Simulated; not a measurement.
# I4F4O8, r2SCAN: a self-consistent calculation at fixed positions

Program: an electronic-structure code (development build), plane waves with its own PAW datasets. The cell is strained, with displaced atoms. It was generated, and needn't be a real material.

## Input

Lengths are in Å, energies in eV and positions fractional. Keys for the starting density, mixing and convergence are left out.

```yaml
crystal:
  lattice:
    - [5.299848, 0.022098, -0.034245]
    - [0.023012, 5.602643, 0.004999]
    - [-0.048391, 0.006784, 7.491778]
  atoms:
    - { symbol: I, position: [0.20979, 0.585896, 0.160792] }
    - { symbol: I, position: [0.290428, 0.398703, 0.660477] }
    - { symbol: I, position: [0.707981, 0.898949, 0.83486] }
    - { symbol: I, position: [0.793931, 0.102401, 0.330073] }
    - { symbol: F, position: [0.384281, 0.331381, 0.086412] }
    - { symbol: F, position: [0.126833, 0.676264, 0.582931] }
    - { symbol: F, position: [0.861806, 0.178898, 0.912172] }
    - { symbol: F, position: [0.647831, 0.832349, 0.418929] }
    - { symbol: O, position: [0.937257, 0.448844, 0.243418] }
    - { symbol: O, position: [0.5667, 0.558085, 0.73352] }
    - { symbol: O, position: [0.441526, 0.050175, 0.747393] }
    - { symbol: O, position: [0.047949, 0.947824, 0.250106] }
    - { symbol: O, position: [0.105366, 0.663699, 0.951563] }
    - { symbol: O, position: [0.406157, 0.327814, 0.454006] }
    - { symbol: O, position: [0.597838, 0.832544, 0.05466] }
    - { symbol: O, position: [0.888538, 0.165741, 0.546505] }
kpoints:
  mp_grid: { grid: [4, 3, 3], shift: [0.0, 0.5, 0.5] }
magnetization:
  spin_polarized: false
scf:
  occupations: { method: fermi_dirac }
  lower_state_search: "off"
hamiltonian:
  pseudopotentials: { kind: paw }
  xc: r2scan
basis:
  ecutwfc: 500
```

## Result

- Free energy: -37876.9964 eV per cell, -2367.3123 eV per atom (its zero depends on the PAW datasets)
- Energy extrapolated to zero smearing: -37876.9964 eV per cell
- Valence electrons: 144
- k-points at the start of the run: 19
- Spin: not polarised

Electrons near each atom are the smooth valence density's integral over a sphere (radii in Å: I 1.40, F 0.96, O 0.95). The spheres may overlap, only waves up to 11 Å⁻¹ are summed, and the values aren't ionic charges.

| Atom | Electrons |
|---|---|
| I 1 | 16.45 |
| I 2 | 16.15 |
| I 3 | 16.05 |
| I 4 | 16.48 |
| F 5 | 6.83 |
| F 6 | 6.78 |
| F 7 | 6.79 |
| F 8 | 6.81 |
| O 9 | 5.86 |
| O 10 | 5.82 |
| O 11 | 5.86 |
| O 12 | 5.91 |
| O 13 | 5.87 |
| O 14 | 5.86 |
| O 15 | 5.77 |
| O 16 | 5.86 |

Long-wave Fourier components of the smooth valence density, as the integral over the cell of the density times exp(-iG·r), in electrons:

| h k l | d, Å | Re | Im |
|---|---|---|---|
| 0 0 1 | 7.491 | -0.48 | -0.35 |
| 0 1 0 | 5.603 | -0.63 | -1.05 |
| 1 0 0 | 5.299 | -0.20 | 2.16 |
| 0 1 1 | 4.491 | -1.97 | 13.6 |
| 0 1 -1 | 4.482 | 0.50 | 12.8 |
| 1 0 -1 | 4.353 | -0.57 | 16.6 |
| 1 0 1 | 4.300 | 0.55 | -17.3 |
| 1 1 0 | 3.866 | -0.26 | 44.7 |
| 1 -1 0 | 3.834 | 0.19 | 43.2 |
| 0 0 2 | 3.746 | -13.5 | -2.89 |
| 1 1 -1 | 3.447 | -6.69 | 12.8 |
| 1 -1 -1 | 3.428 | -7.88 | -10.5 |
| 1 1 1 | 3.424 | -4.26 | -13.4 |
| 1 -1 1 | 3.398 | -6.25 | 12.4 |

This state isn't known to be the ground state.
